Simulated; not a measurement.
# Ba2Te2, r2SCAN: a self-consistent calculation at fixed positions

Program: an electronic-structure code (development build), plane waves with its own PAW datasets. The cell is strained, with displaced atoms. It was generated, and needn't be a real material.

## Input

Lengths are in Å, energies in eV and positions fractional. Keys for the starting density, mixing and convergence are left out.

```yaml
crystal:
  lattice:
    - [-3.393429, 6.983369, 3.420464]
    - [3.367283, -0.031366, 3.457051]
    - [3.362337, 3.489349, -0.026421]
  atoms:
    - { symbol: Ba, position: [0.009956, 0.059778, 0.997948] }
    - { symbol: Ba, position: [0.49361, 0.482259, 0.997408] }
    - { symbol: Te, position: [0.236292, 0.750491, 0.481099] }
    - { symbol: Te, position: [0.767481, 0.265143, 0.483944] }
kpoints:
  mp_grid: { grid: [3, 4, 5], shift: [0.0, 0.5, 0.0] }
magnetization:
  spin_polarized: false
scf:
  occupations: { method: fermi_dirac, width: 0.1121 }
  lower_state_search: "off"
hamiltonian:
  pseudopotentials: { kind: paw }
  xc: r2scan
basis:
  ecutwfc: 500
```

## Result

- Free energy: -25926.5991 eV per cell, -6481.6498 eV per atom (its zero depends on the PAW datasets)
- Energy extrapolated to zero smearing: -25926.5990 eV per cell
- Valence electrons: 52
- k-points at the start of the run: 30
- Spin: not polarised

Electrons near each atom are the smooth valence density's integral over a sphere (radii in Å: Ba 1.40, Te 1.40). The spheres may overlap, only waves up to 11 Å⁻¹ are summed, and the values aren't ionic charges.

| Atom | Electrons |
|---|---|
| Ba 1 | 7.39 |
| Ba 2 | 7.34 |
| Te 3 | 14.28 |
| Te 4 | 14.25 |

Long-wave Fourier components of the smooth valence density, as its integral over the cell times exp(-iG·r), in electrons:

| h k l | d, Å | Re | Im |
|---|---|---|---|
| 1 0 0 | 7.937 | 2.92 | -0.85 |
| 1 0 1 | 4.210 | -2.55 | -0.82 |
| 0 1 0 | 4.181 | -1.43 | -2.53 |
| 0 1 1 | 4.076 | 1.04 | -2.47 |
| 1 -1 0 | 3.995 | -13.3 | 0.36 |
| 0 0 1 | 3.988 | -13.0 | -2.42 |
| 2 0 0 | 3.968 | -12.7 | 0.31 |
| 1 1 1 | 3.948 | -13.3 | -2.39 |
| 2 0 1 | 3.498 | 29.6 | 1.75 |
| 1 1 0 | 3.461 | 29.2 | -2.46 |
| 1 -1 -1 | 3.371 | 28.8 | -0.67 |
| 2 -1 0 | 3.165 | -3.03 | 0.99 |
| 2 1 1 | 3.164 | -5.23 | -2.75 |
| 1 0 -1 | 3.145 | -1.72 | -0.15 |

This state isn't known to be the ground state.
